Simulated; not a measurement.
# Na4Hg2In2, PBE: a self-consistent calculation at fixed positions

Program: an electronic-structure code (development build), plane waves with its own PAW datasets. The cell is a known structure type with other elements put in, then strained and with its atoms displaced. It was generated, and needn't be a real material.

## Input

Lengths are in Å, energies in eV and positions fractional. Keys for the starting density, mixing and convergence are left out.

```yaml
crystal:
  lattice:
    - [4.971785, -0.013557, 0.073108]
    - [-2.497634, 4.367599, -0.01778]
    - [0.148135, 0.043925, 10.179088]
  atoms:
    - { symbol: Na, position: [0.356337, 0.655592, 0.411569] }
    - { symbol: Na, position: [0.672378, 0.351217, 0.907727] }
    - { symbol: Na, position: [0.338291, 0.67915, 0.084925] }
    - { symbol: Na, position: [0.65376, 0.289323, 0.57951] }
    - { symbol: Hg, position: [0.037569, 0.988871, 0.234586] }
    - { symbol: Hg, position: [0.037766, 0.022664, 0.759709] }
    - { symbol: In, position: [0.307944, 0.656923, 0.740547] }
    - { symbol: In, position: [0.645503, 0.296043, 0.240016] }
kpoints:
  mp_grid: { grid: [4, 4, 2], shift: [0.5, 0.5, 0.5] }
magnetization:
  spin_polarized: false
scf:
  occupations: { method: fermi_dirac }
  lower_state_search: "off"
hamiltonian:
  pseudopotentials: { kind: paw }
  xc: pbe
basis:
  ecutwfc: 420
```

## Result

- Free energy: -44769.2200 eV per cell, -5596.1525 eV per atom (its zero depends on the PAW datasets)
- Energy extrapolated to zero smearing: -44769.1401 eV per cell
- Valence electrons: 102
- k-points at the start of the run: 16
- Spin: not polarised

Electrons near each atom are the smooth valence density's integral over a sphere (radii in Å: Na 1.40, Hg 1.40, In 1.40). The spheres may overlap, only waves up to 11 Å⁻¹ are summed, and the values aren't ionic charges.

| Atom | Electrons |
|---|---|
| Na 1 | 8.25 |
| Na 2 | 8.27 |
| Na 3 | 8.28 |
| Na 4 | 8.26 |
| Hg 5 | 18.63 |
| Hg 6 | 18.62 |
| In 7 | 11.49 |
| In 8 | 11.51 |

Long-wave Fourier components of the smooth valence density, as its integral over the cell times exp(-iG·r), in electrons:

| h k l | d, Å | Re | Im |
|---|---|---|---|
| 0 0 1 | 10.175 | 2.80 | -0.02 |
| 0 0 2 | 5.088 | -39.5 | -3.01 |
| 0 1 0 | 4.361 | 9.51 | -2.68 |
| 1 -1 0 | 4.329 | 4.78 | -5.18 |
| 1 0 0 | 4.308 | 4.82 | -8.22 |
| 0 1 1 | 4.021 | 0.91 | -1.27 |
| 1 -1 1 | 4.014 | -2.80 | -2.92 |
| 1 0 1 | 4.010 | 6.98 | 2.96 |
| 0 1 -1 | 3.995 | 1.48 | 2.81 |
| 1 -1 -1 | 3.953 | 7.40 | -2.60 |
| 1 0 -1 | 3.925 | 0.12 | -2.78 |
| 0 0 3 | 3.392 | -7.72 | -0.45 |
| 1 0 2 | 3.337 | -26.6 | 7.45 |
| 1 -1 2 | 3.332 | -23.0 | 8.47 |

This state isn't known to be the ground state.
